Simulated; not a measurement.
# Ba6N4Ge4, r2SCAN: a self-consistent calculation at fixed positions

Program: an electronic-structure code (development build), plane waves with its own PAW datasets. The cell is disordered. It was generated, and needn't be a real material.

## Input

Lengths are in Å, energies in eV and positions fractional. Keys for the starting density, mixing and convergence are left out.

```yaml
crystal:
  lattice:
    - [7.03103, 2.278174, -0.502111]
    - [-0.290311, 7.603845, 0.388238]
    - [-0.587086, -0.477847, 7.041011]
  atoms:
    - { symbol: Ba, position: [0.301689, 0.5469, 0.554698] }
    - { symbol: Ba, position: [0.95094, 0.443866, 0.81626] }
    - { symbol: "N", position: [0.192408, 0.082422, 0.731102] }
    - { symbol: "N", position: [0.949545, 0.801285, 0.664813] }
    - { symbol: "N", position: [0.156136, 0.860562, 0.250954] }
    - { symbol: "N", position: [0.648933, 0.473715, 0.097041] }
    - { symbol: Ge, position: [0.369352, 0.682428, 0.090901] }
    - { symbol: Ge, position: [0.965818, 0.933106, 0.963838] }
    - { symbol: Ge, position: [0.659158, 0.155094, 0.48146] }
    - { symbol: Ge, position: [0.629188, 0.259605, 0.808171] }
    - { symbol: Ba, position: [0.574811, 0.870158, 0.738053] }
    - { symbol: Ba, position: [0.010373, 0.224201, 0.357379] }
    - { symbol: Ba, position: [0.824016, 0.735921, 0.269348] }
    - { symbol: Ba, position: [0.397969, 0.186735, 0.097996] }
kpoints:
  mp_grid: { grid: [3, 3, 3], shift: [0.0, 0.0, 0.5] }
magnetization:
  spin_polarized: false
scf:
  occupations: { method: gaussian, width: 0.0873 }
  lower_state_search: "off"
hamiltonian:
  pseudopotentials: { kind: paw }
  xc: r2scan
basis:
  ecutwfc: 500
```

## Result

- Free energy: -54532.8417 eV per cell, -3895.2030 eV per atom (its zero depends on the PAW datasets)
- Energy extrapolated to zero smearing: -54532.8219 eV per cell
- Valence electrons: 136
- k-points at the start of the run: 14
- Spin: not polarised

Electrons near each atom are the smooth valence density's integral over a sphere (radii in Å: Ba 1.40, N 1.02, Ge 1.40). The spheres may overlap, only waves up to 11 Å⁻¹ are summed, and the values aren't ionic charges.

| Atom | Electrons |
|---|---|
| Ba 1 | 7.37 |
| Ba 2 | 7.41 |
| N 3 | 4.41 |
| N 4 | 4.48 |
| N 5 | 4.55 |
| N 6 | 4.47 |
| Ge 7 | 12.68 |
| Ge 8 | 12.63 |
| Ge 9 | 12.92 |
| Ge 10 | 12.94 |
| Ba 11 | 7.46 |
| Ba 12 | 7.41 |
| Ba 13 | 7.42 |
| Ba 14 | 7.44 |

Long-wave Fourier components of the smooth valence density, as the integral over the cell of the density times exp(-iG·r), in electrons:

| h k l | d, Å | Re | Im |
|---|---|---|---|
| 0 1 0 | 7.338 | 11.3 | -3.62 |
| 1 0 0 | 7.035 | -2.99 | 10.8 |
| 0 0 1 | 6.979 | 11.8 | 7.19 |
| 1 1 0 | 5.938 | 23.3 | 17.6 |
| 1 0 -1 | 5.436 | 9.93 | -4.84 |
| 0 1 1 | 5.142 | 10.1 | 16.1 |
| 0 1 -1 | 4.976 | -12.4 | 8.64 |
| 1 1 -1 | 4.807 | 18.9 | -5.14 |
| 1 0 1 | 4.582 | -10.4 | -7.39 |
| 1 -1 0 | 4.509 | -5.65 | -5.96 |
| 1 1 1 | 4.283 | 3.13 | -12.0 |
| 1 -1 -1 | 4.031 | 8.27 | -1.88 |
| 1 2 0 | 3.685 | 5.98 | 12.2 |
| 0 2 0 | 3.669 | -17.9 | -5.29 |

This state isn't known to be the ground state.
